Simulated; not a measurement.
# Sr16O16, r2SCAN +U: a self-consistent calculation at fixed positions

Program: an electronic-structure code (development build), plane waves with its own PAW datasets. The cell is a crystal's, with a point defect. It was generated, and needn't be a real material.

## Input

Lengths are in Å, energies in eV and positions fractional. Keys for the starting density, mixing and convergence are left out.

```yaml
crystal:
  lattice:
    - [-5.13207406, 5.13207406, 5.13207406]
    - [5.13207406, -5.13207406, 5.13207406]
    - [5.13207406, 5.13207406, -5.13207406]
  atoms:
    - { symbol: Sr, position: [0.991378312, 0.991378312, 0.0] }
    - { symbol: Sr, position: [0.991378312, 0.25, 0.741378312] }
    - { symbol: Sr, position: [0.0, 0.5, 0.5] }
    - { symbol: Sr, position: [0.0, 0.75, 0.25] }
    - { symbol: Sr, position: [0.25, 0.991378312, 0.741378312] }
    - { symbol: Sr, position: [0.25, 0.25, 0.5] }
    - { symbol: Sr, position: [0.25, 0.508621688, 0.258621688] }
    - { symbol: Sr, position: [0.25, 0.75, 0.0] }
    - { symbol: Sr, position: [0.5, 0.0, 0.5] }
    - { symbol: Sr, position: [0.508621688, 0.25, 0.258621688] }
    - { symbol: Sr, position: [0.508621688, 0.508621688, 0.0] }
    - { symbol: Sr, position: [0.5, 0.75, 0.75] }
    - { symbol: Sr, position: [0.75, 0.0, 0.25] }
    - { symbol: Sr, position: [0.75, 0.25, 0.0] }
    - { symbol: Sr, position: [0.75, 0.5, 0.75] }
    - { symbol: Sr, position: [0.75, 0.75, 0.5] }
    - { symbol: O, position: [0.5, 0.5, 0.5] }
    - { symbol: O, position: [0.5, 0.75, 0.25] }
    - { symbol: O, position: [0.5, 0.0, 0.0] }
    - { symbol: O, position: [0.5, 0.25, 0.75] }
    - { symbol: O, position: [0.75, 0.5, 0.25] }
    - { symbol: O, position: [0.75, 0.75, 0.0] }
    - { symbol: O, position: [0.75, 0.0, 0.75] }
    - { symbol: O, position: [0.75, 0.25, 0.5] }
    - { symbol: O, position: [0.0, 0.5, 0.0] }
    - { symbol: O, position: [0.0, 0.75, 0.75] }
    - { symbol: O, position: [0.0, 0.0, 0.5] }
    - { symbol: O, position: [0.0, 0.25, 0.25] }
    - { symbol: O, position: [0.25, 0.5, 0.75] }
    - { symbol: O, position: [0.25, 0.75, 0.5] }
    - { symbol: O, position: [0.25, 0.0, 0.25] }
    - { symbol: O, position: [0.25, 0.25, 0.0], spin: 1.0 }
kpoints:
  mp_grid: { grid: [3, 3, 3], shift: [0.0, 0.0, 0.0] }
magnetization:
  spin_polarized: true
scf:
  occupations: { method: fermi_dirac }
hamiltonian:
  pseudopotentials: { kind: paw }
  xc: r2scan
  hubbard:
    projectors: all-electron-ortho-atomic
    sites: [{ species: O, l: p, u_eff: 7.63 }]
basis:
  ecutwfc: 500
total_charge: 1
```

## Result

- Free energy: -66015.1408 eV per cell, -2062.9731 eV per atom (its zero depends on the PAW datasets)
- Energy extrapolated to zero smearing: -66015.1408 eV per cell
- Valence electrons: 255
- k-points at the start of the run: 14 (the crystal's symmetry wasn't imposed)
- Spin: collinear

Electrons near each atom are the smooth valence density's integral over a sphere (radii in Å: Sr 1.40, O 0.95). The spheres may overlap, only waves up to 11 Å⁻¹ are summed, and the values aren't ionic charges. The spin moments are the program's own, from other spheres that don't overlap.

| Atom | Electrons | Spin moment, μB |
|---|---|---|
| Sr 1 | 8.08 | 0.01 |
| Sr 2 | 8.09 | 0.00 |
| Sr 3 | 8.09 | 0.00 |
| Sr 4 | 8.09 | 0.00 |
| Sr 5 | 8.09 | 0.00 |
| Sr 6 | 8.09 | 0.00 |
| Sr 7 | 8.09 | 0.00 |
| Sr 8 | 8.09 | 0.00 |
| Sr 9 | 8.09 | 0.00 |
| Sr 10 | 8.09 | 0.00 |
| Sr 11 | 8.08 | 0.01 |
| Sr 12 | 8.09 | 0.00 |
| Sr 13 | 8.09 | 0.00 |
| Sr 14 | 8.09 | 0.00 |
| Sr 15 | 8.09 | 0.00 |
| Sr 16 | 8.09 | 0.00 |
| O 17 | 5.77 | 0.00 |
| O 18 | 5.77 | 0.00 |
| O 19 | 5.77 | 0.00 |
| O 20 | 5.77 | 0.00 |
| O 21 | 5.77 | 0.00 |
| O 22 | 5.78 | 0.01 |
| O 23 | 5.77 | 0.00 |
| O 24 | 5.78 | 0.00 |
| O 25 | 5.77 | 0.00 |
| O 26 | 5.77 | 0.00 |
| O 27 | 5.77 | 0.00 |
| O 28 | 5.77 | 0.00 |
| O 29 | 5.77 | 0.00 |
| O 30 | 5.78 | 0.00 |
| O 31 | 5.77 | 0.00 |
| O 32 | 5.49 | 0.91 |

Long-wave Fourier components of the smooth valence density, as its integral over the cell times exp(-iG·r), in electrons:

| h k l | d, Å | Re | Im |
|---|---|---|---|
| 0 0 1 | 7.258 | -2.15 | 0.00 |
| 0 1 0 | 7.258 | 0.00 | 2.11 |
| 0 1 -1 | 7.258 | 0.00 | 2.11 |
| 1 0 0 | 7.258 | 0.00 | 2.11 |
| 1 0 -1 | 7.258 | 0.00 | 2.11 |
| 1 -1 0 | 7.258 | -2.15 | 0.00 |
| 1 1 -1 | 5.132 | 0.32 | 0.00 |
| 1 -1 1 | 5.132 | -0.47 | 0.00 |
| 1 -1 -1 | 5.132 | -0.47 | 0.00 |
| 0 1 1 | 4.190 | 0.00 | 1.68 |
| 0 1 -2 | 4.190 | 0.00 | 1.68 |
| 0 2 -1 | 4.190 | 1.60 | 0.00 |
| 1 0 1 | 4.190 | 0.00 | 1.68 |
| 1 0 -2 | 4.190 | 0.00 | 1.68 |

This state isn't known to be the ground state.
